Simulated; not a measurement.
# Tm4Pt4Si4, r2SCAN: a self-consistent calculation at fixed positions

Program: an electronic-structure code (development build), plane waves with its own PAW datasets. The cell is a known structure type with other elements put in, at an estimated volume. It was generated, and needn't be a real material.

## Input

Lengths are in Å, energies in eV and positions fractional. Keys for the starting density, mixing and convergence are left out.

```yaml
crystal:
  lattice:
    - [6.83444657, 0.0, 0.0]
    - [0.0, 4.18152435, 0.0]
    - [0.0, 0.0, 7.29774961]
  atoms:
    - { symbol: Tm, position: [0.006, 0.25, 0.6978] }
    - { symbol: Tm, position: [0.494, 0.75, 0.1978] }
    - { symbol: Tm, position: [0.506, 0.25, 0.8022] }
    - { symbol: Tm, position: [0.994, 0.75, 0.3022] }
    - { symbol: Pt, position: [0.193, 0.25, 0.086] }
    - { symbol: Pt, position: [0.307, 0.75, 0.586] }
    - { symbol: Pt, position: [0.693, 0.25, 0.414] }
    - { symbol: Pt, position: [0.807, 0.75, 0.914] }
    - { symbol: Si, position: [0.305, 0.25, 0.431] }
    - { symbol: Si, position: [0.195, 0.75, 0.931] }
    - { symbol: Si, position: [0.805, 0.25, 0.069] }
    - { symbol: Si, position: [0.695, 0.75, 0.569] }
kpoints:
  mp_grid: { grid: [3, 4, 3], shift: [0.5, 0.5, 0.5] }
magnetization:
  spin_polarized: false
scf:
  occupations: { method: fermi_dirac, width: 0.0153 }
  lower_state_search: standard
hamiltonian:
  pseudopotentials: { kind: paw }
  xc: r2scan
basis:
  ecutwfc: 500
```

## Result

- Free energy: -104404.0090 eV per cell, -8700.3341 eV per atom (its zero depends on the PAW datasets)
- Energy extrapolated to zero smearing: -104403.9823 eV per cell
- Valence electrons: 180
- k-points at the start of the run: 8
- Spin: not polarised

Electrons near each atom are the smooth valence density's integral over a sphere (radii in Å: Tm 1.40, Pt 1.40, Si 1.40). The spheres may overlap, only waves up to 11 Å⁻¹ are summed, and the values aren't ionic charges.

| Atom | Electrons |
|---|---|
| Tm 1 | 21.01 |
| Tm 2 | 21.01 |
| Tm 3 | 21.01 |
| Tm 4 | 21.01 |
| Pt 5 | 17.33 |
| Pt 6 | 17.33 |
| Pt 7 | 17.33 |
| Pt 8 | 17.33 |
| Si 9 | 3.76 |
| Si 10 | 3.76 |
| Si 11 | 3.76 |
| Si 12 | 3.76 |

Long-wave Fourier components of the smooth valence density, as its integral over the cell times exp(-iG·r), in electrons:

| h k l | d, Å | Re | Im |
|---|---|---|---|
| 1 0 1 | 4.988 | -4.19 | 0.00 |
| 1 0 -1 | 4.988 | -4.19 | 0.00 |
| 0 0 2 | 3.649 | -27.0 | 0.00 |
| 0 1 1 | 3.628 | 37.0 | 0.00 |
| 0 1 -1 | 3.628 | -37.0 | 0.00 |
| 2 0 0 | 3.417 | 26.1 | 0.00 |
| 1 0 2 | 3.219 | -36.1 | 0.00 |
| 1 0 -2 | 3.219 | 36.1 | 0.00 |
| 1 1 1 | 3.205 | -31.9 | 0.00 |
| 1 1 -1 | 3.205 | -31.9 | 0.00 |
| 1 -1 1 | 3.205 | 31.9 | 0.00 |
| 1 -1 -1 | 3.205 | 31.9 | 0.00 |
| 2 0 1 | 3.095 | -9.25 | 0.00 |
| 2 0 -1 | 3.095 | 9.25 | 0.00 |

This state isn't known to be the ground state.
